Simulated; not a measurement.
# Ba4Zn4As6, PBE: a self-consistent calculation at fixed positions

Program: an electronic-structure code (development build), plane waves with its own PAW datasets. The cell is a known structure type with other elements put in, then strained and with its atoms displaced. It was generated, and needn't be a real material.

## Input

Lengths are in Å, energies in eV and positions fractional. Keys for the starting density, mixing and convergence are left out.

```yaml
crystal:
  lattice:
    - [-0.112756, 4.630827, 0.080173]
    - [8.715086, -2.528513, -0.18902]
    - [-0.886725, 2.160171, -9.778396]
  atoms:
    - { symbol: Ba, position: [0.265607, 0.869256, 0.331253] }
    - { symbol: Ba, position: [0.744945, 0.128754, 0.665744] }
    - { symbol: Ba, position: [0.383553, 0.732315, 0.959455] }
    - { symbol: Ba, position: [0.599139, 0.247698, 0.051083] }
    - { symbol: Zn, position: [0.048082, 0.757333, 0.683139] }
    - { symbol: Zn, position: [0.949486, 0.237663, 0.310489] }
    - { symbol: Zn, position: [0.400639, 0.471326, 0.657029] }
    - { symbol: Zn, position: [0.571571, 0.516468, 0.348974] }
    - { symbol: As, position: [0.075475, 0.020433, 0.887276] }
    - { symbol: As, position: [0.924366, 0.97906, 0.12304] }
    - { symbol: As, position: [0.126517, 0.500567, 0.215546] }
    - { symbol: As, position: [0.856886, 0.496901, 0.795964] }
    - { symbol: As, position: [0.382946, 0.233751, 0.463097] }
    - { symbol: As, position: [0.571964, 0.75251, 0.549855] }
kpoints:
  mp_grid: { grid: [4, 2, 2], shift: [0.5, 0.0, 0.0] }
magnetization:
  spin_polarized: false
scf:
  occupations: { method: fermi_dirac }
  lower_state_search: "off"
hamiltonian:
  pseudopotentials: { kind: paw }
  xc: pbe
basis:
  ecutwfc: 420
```

## Result

- Free energy: -66221.5812 eV per cell, -4730.1129 eV per atom (its zero depends on the PAW datasets)
- Energy extrapolated to zero smearing: -66221.5757 eV per cell
- Valence electrons: 178
- k-points at the start of the run: 8
- Spin: not polarised

Electrons near each atom are the smooth valence density's integral over a sphere (radii in Å: Ba 1.40, Zn 1.40, As 1.40). The spheres may overlap, only waves up to 11 Å⁻¹ are summed, and the values aren't ionic charges.

| Atom | Electrons |
|---|---|
| Ba 1 | 7.40 |
| Ba 2 | 7.39 |
| Ba 3 | 7.36 |
| Ba 4 | 7.37 |
| Zn 5 | 11.09 |
| Zn 6 | 11.10 |
| Zn 7 | 11.04 |
| Zn 8 | 11.04 |
| As 9 | 14.09 |
| As 10 | 14.13 |
| As 11 | 14.07 |
| As 12 | 14.04 |
| As 13 | 14.01 |
| As 14 | 14.03 |

Long-wave Fourier components of the smooth valence density, as its integral over the cell times exp(-iG·r), in electrons:

| h k l | d, Å | Re | Im |
|---|---|---|---|
| 0 0 1 | 9.827 | -13.1 | -0.38 |
| 0 1 0 | 8.632 | -8.82 | -0.94 |
| 0 1 -1 | 6.717 | 34.4 | 1.64 |
| 0 1 1 | 6.276 | 0.60 | -1.07 |
| 0 0 2 | 4.913 | -15.7 | -1.40 |
| 1 -1 0 | 4.425 | 16.8 | 1.84 |
| 0 1 -2 | 4.401 | 12.4 | 2.00 |
| 1 -1 1 | 4.395 | 10.4 | -1.52 |
| 1 0 0 | 4.351 | 10.3 | -3.79 |
| 0 2 0 | 4.316 | 11.5 | -2.21 |
| 1 0 1 | 4.258 | 25.8 | 1.88 |
| 0 1 2 | 4.150 | 40.5 | -1.74 |
| 0 2 -1 | 4.055 | 27.4 | 1.65 |
| 0 2 1 | 3.856 | 37.7 | -0.97 |

This state isn't known to be the ground state.
